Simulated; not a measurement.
# Ce2, PBE with spin-orbit coupling: a self-consistent calculation at fixed positions

Program: an electronic-structure code (development build), plane waves with its own PAW datasets. The cell is strained, with displaced atoms. It was generated, and needn't be a real material.

## Input

Lengths are in Å, energies in eV and positions fractional. Keys for the starting density, mixing and convergence are left out.

```yaml
crystal:
  lattice:
    - [1.58473748, 3.02946778, -0.03404922]
    - [1.58585573, -3.03004375, 0.01106543]
    - [0.03896994, 0.03939928, -5.39267857]
  atoms:
    - { symbol: Ce, position: [0.10475628, 0.90290807, 0.7581786] }
    - { symbol: Ce, position: [0.90053498, 0.10195101, 0.25435086] }
kpoints:
  mp_grid: { grid: [6, 6, 4], shift: [0.0, 0.0, 0.5] }
magnetization:
  noncollinear: true
  spin_orbit: true
scf:
  occupations: { method: fermi_dirac }
hamiltonian:
  pseudopotentials: { kind: paw_fr }
  xc: pbe
basis:
  ecutwfc: 420
```

## Result

- Free energy: -13163.0134 eV per cell, -6581.5067 eV per atom (its zero depends on the PAW datasets)
- Energy extrapolated to zero smearing: -13162.9134 eV per cell
- Valence electrons: 24
- k-points at the start of the run: 72
- Spin: spinor wavefunctions, with every site's spin moment under 0.01 μB

Electrons near each atom are the smooth valence density's integral over a sphere (radii in Å: Ce 1.40). The spheres may overlap, only waves up to 11 Å⁻¹ are summed, and the values aren't ionic charges.

| Atom | Electrons |
|---|---|
| Ce 1 | 9.66 |
| Ce 2 | 9.66 |

Long-wave Fourier components of the smooth valence density, as its integral over the cell times exp(-iG·r), in electrons:

| h k l | d, Å | Re | Im |
|---|---|---|---|
| 0 0 1 | 5.392 | 0.22 | -0.01 |
| 1 -1 0 | 3.030 | 2.81 | 0.00 |
| 0 1 0 | 2.810 | 6.56 | -0.10 |
| 1 0 0 | 2.808 | 6.47 | -0.11 |
| 0 0 2 | 2.696 | -7.30 | 0.58 |
| 1 -1 1 | 2.658 | 6.80 | -0.28 |
| 1 -1 -1 | 2.625 | -6.54 | -0.25 |
| 1 0 1 | 2.511 | 3.79 | -0.21 |
| 0 1 1 | 2.498 | -3.51 | 0.19 |
| 0 1 -1 | 2.486 | 3.62 | 0.09 |
| 1 0 -1 | 2.471 | -3.51 | -0.08 |
| 1 -1 2 | 2.029 | -0.84 | 0.07 |
| 1 -1 -2 | 1.999 | -0.91 | -0.07 |
| 1 0 2 | 1.964 | -2.12 | 0.20 |

This state isn't known to be the ground state. An open f shell has many self-consistent states, and a run often ends in a higher one.
